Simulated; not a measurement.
# Pd2Cl4, LDA +U with spin-orbit coupling: a self-consistent calculation at fixed positions

Program: an electronic-structure code (development build), plane waves with its own PAW datasets. The cell is a known structure type with other elements put in, at an estimated volume. It was generated, and needn't be a real material.

## Input

Lengths are in Å, energies in eV and positions fractional. Keys for the starting density, mixing and convergence are left out.

```yaml
crystal:
  lattice:
    - [6.07317988, 0.0, 0.0]
    - [0.0, 6.07317988, 0.0]
    - [0.0, 0.0, 3.99221498]
  atoms:
    - { symbol: Pd, position: [0.0, 0.0, 0.0] }
    - { symbol: Pd, position: [0.5, 0.5, 0.5] }
    - { symbol: Cl, position: [0.304, 0.304, 0.0] }
    - { symbol: Cl, position: [0.696, 0.696, 0.0] }
    - { symbol: Cl, position: [0.804, 0.196, 0.5] }
    - { symbol: Cl, position: [0.196, 0.804, 0.5] }
kpoints:
  mp_grid: { grid: [3, 3, 5], shift: [0.0, 0.0, 0.5] }
magnetization:
  noncollinear: true
  spin_orbit: true
scf:
  occupations: { method: fermi_dirac, width: 0.0359 }
hamiltonian:
  pseudopotentials: { kind: paw_fr }
  xc: lda
  hubbard:
    projectors: all-electron-ortho-atomic
    sites: [{ species: Pd, l: d, u_eff: 3.86 }]
basis:
  ecutwfc: 420
```

## Result

- Free energy: -17867.6343 eV per cell, -2977.9391 eV per atom (its zero depends on the PAW datasets)
- Energy extrapolated to zero smearing: -17867.6240 eV per cell
- Valence electrons: 64
- k-points at the start of the run: 9
- Spin: spinor wavefunctions, with every site's spin moment under 0.01 μB

Electrons near each atom are the smooth valence density's integral over a sphere (radii in Å: Pd 1.40, Cl 1.28). The spheres may overlap, only waves up to 11 Å⁻¹ are summed, and the values aren't ionic charges.

| Atom | Electrons |
|---|---|
| Pd 1 | 16.97 |
| Pd 2 | 16.97 |
| Cl 3 | 6.04 |
| Cl 4 | 6.04 |
| Cl 5 | 6.04 |
| Cl 6 | 6.04 |

Eigenvalues of the Hubbard occupation matrices (spin and orbital together):

- Pd 1 4d: 0.74 0.74 0.81 0.81 0.99 0.99 0.99 0.99 1.00 1.00
- Pd 2 4d: 0.74 0.74 0.81 0.81 0.99 0.99 0.99 0.99 1.00 1.00

Long-wave Fourier components of the smooth valence density, as its integral over the cell times exp(-iG·r), in electrons:

| h k l | d, Å | Re | Im |
|---|---|---|---|
| 1 1 0 | 4.294 | 30.5 | 0.00 |
| 1 -1 0 | 4.294 | 30.5 | 0.00 |
| 0 1 1 | 3.336 | 19.8 | 0.00 |
| 0 1 -1 | 3.336 | 19.8 | 0.00 |
| 1 0 1 | 3.336 | 19.8 | 0.00 |
| 1 0 -1 | 3.336 | 19.8 | 0.00 |
| 0 2 0 | 3.037 | 12.7 | 0.00 |
| 2 0 0 | 3.037 | 12.7 | 0.00 |
| 1 1 1 | 2.924 | -11.7 | 0.00 |
| 1 1 -1 | 2.924 | -11.7 | 0.00 |
| 1 -1 1 | 2.924 | 11.7 | 0.00 |
| 1 -1 -1 | 2.924 | 11.7 | 0.00 |
| 1 2 0 | 2.716 | 6.92 | 0.00 |
| 1 -2 0 | 2.716 | -6.92 | 0.00 |

A later search on this cell and these settings reached a lower state, so the state above isn't the ground state.
